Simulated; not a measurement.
# HF6K2, PBEsol: a self-consistent calculation at fixed positions

Program: an electronic-structure code (development build), plane waves with its own PAW datasets. The cell is a slab in vacuum. It was generated, and needn't be a real material.

## Input

Lengths are in Å, energies in eV and positions fractional. Keys for the starting density, mixing and convergence are left out.

```yaml
crystal:
  lattice:
    - [4.586134, 0.0, 0.0]
    - [-0.004478, 5.900521, 0.0]
    - [0.0, 0.0, 12.778657]
  atoms:
    - { symbol: H, position: [0.004944, 0.256305, 0.200947] }
    - { symbol: F, position: [0.221454, 0.497584, 0.128477] }
    - { symbol: F, position: [0.221974, 0.253971, 0.328875] }
    - { symbol: F, position: [0.244347, 0.004901, 0.13354] }
    - { symbol: F, position: [0.776181, 0.489407, 0.270556] }
    - { symbol: F, position: [0.792946, 0.252484, 0.06651] }
    - { symbol: F, position: [0.770696, 0.013203, 0.268045] }
    - { symbol: K, position: [0.288475, 0.767788, 0.333039] }
    - { symbol: K, position: [0.699073, 0.725586, 0.068842] }
kpoints:
  mp_grid: { grid: [4, 3, 1], shift: [0.5, 0.5, 0.0] }
magnetization:
  spin_polarized: false
scf:
  occupations: { method: fermi_dirac, width: 0.0413 }
  lower_state_search: "off"
hamiltonian:
  pseudopotentials: { kind: paw }
  xc: pbesol
basis:
  ecutwfc: 420
```

## Result

- Free energy: -7841.5939 eV per cell, -871.2882 eV per atom (its zero depends on the PAW datasets)
- Energy extrapolated to zero smearing: -7841.5074 eV per cell
- Valence electrons: 61
- k-points at the start of the run: 6
- Spin: not polarised

Electrons near each atom are the smooth valence density's integral over a sphere (radii in Å: H 0.66, F 0.96, K 1.40). The spheres may overlap, only waves up to 11 Å⁻¹ are summed, and the values aren't ionic charges.

| Atom | Electrons |
|---|---|
| H 1 | 0.24 |
| F 2 | 6.45 |
| F 3 | 6.42 |
| F 4 | 6.44 |
| F 5 | 6.44 |
| F 6 | 6.42 |
| F 7 | 6.44 |
| K 8 | 7.78 |
| K 9 | 7.79 |

Long-wave Fourier components of the smooth valence density, as its integral over the cell times exp(-iG·r), in electrons:

| h k l | d, Å | Re | Im |
|---|---|---|---|
| 0 0 1 | 12.779 | 14.6 | -44.9 |
| 0 0 2 | 6.389 | -12.8 | -9.21 |
| 0 1 0 | 5.901 | -0.62 | -0.91 |
| 0 1 1 | 5.357 | -2.58 | -0.44 |
| 0 1 -1 | 5.357 | -0.32 | -0.12 |
| 1 0 0 | 4.586 | 2.89 | -0.33 |
| 0 1 2 | 4.335 | -1.79 | 2.58 |
| 0 1 -2 | 4.335 | -1.04 | 0.21 |
| 1 0 1 | 4.317 | -1.88 | 4.45 |
| 1 0 -1 | 4.317 | 3.43 | 9.87 |
| 0 0 3 | 4.260 | 10.7 | -7.42 |
| 1 0 2 | 3.726 | 1.70 | 1.88 |
| 1 0 -2 | 3.726 | -5.94 | 4.28 |
| 1 -1 0 | 3.622 | -1.62 | 4.87 |

This state isn't known to be the ground state.
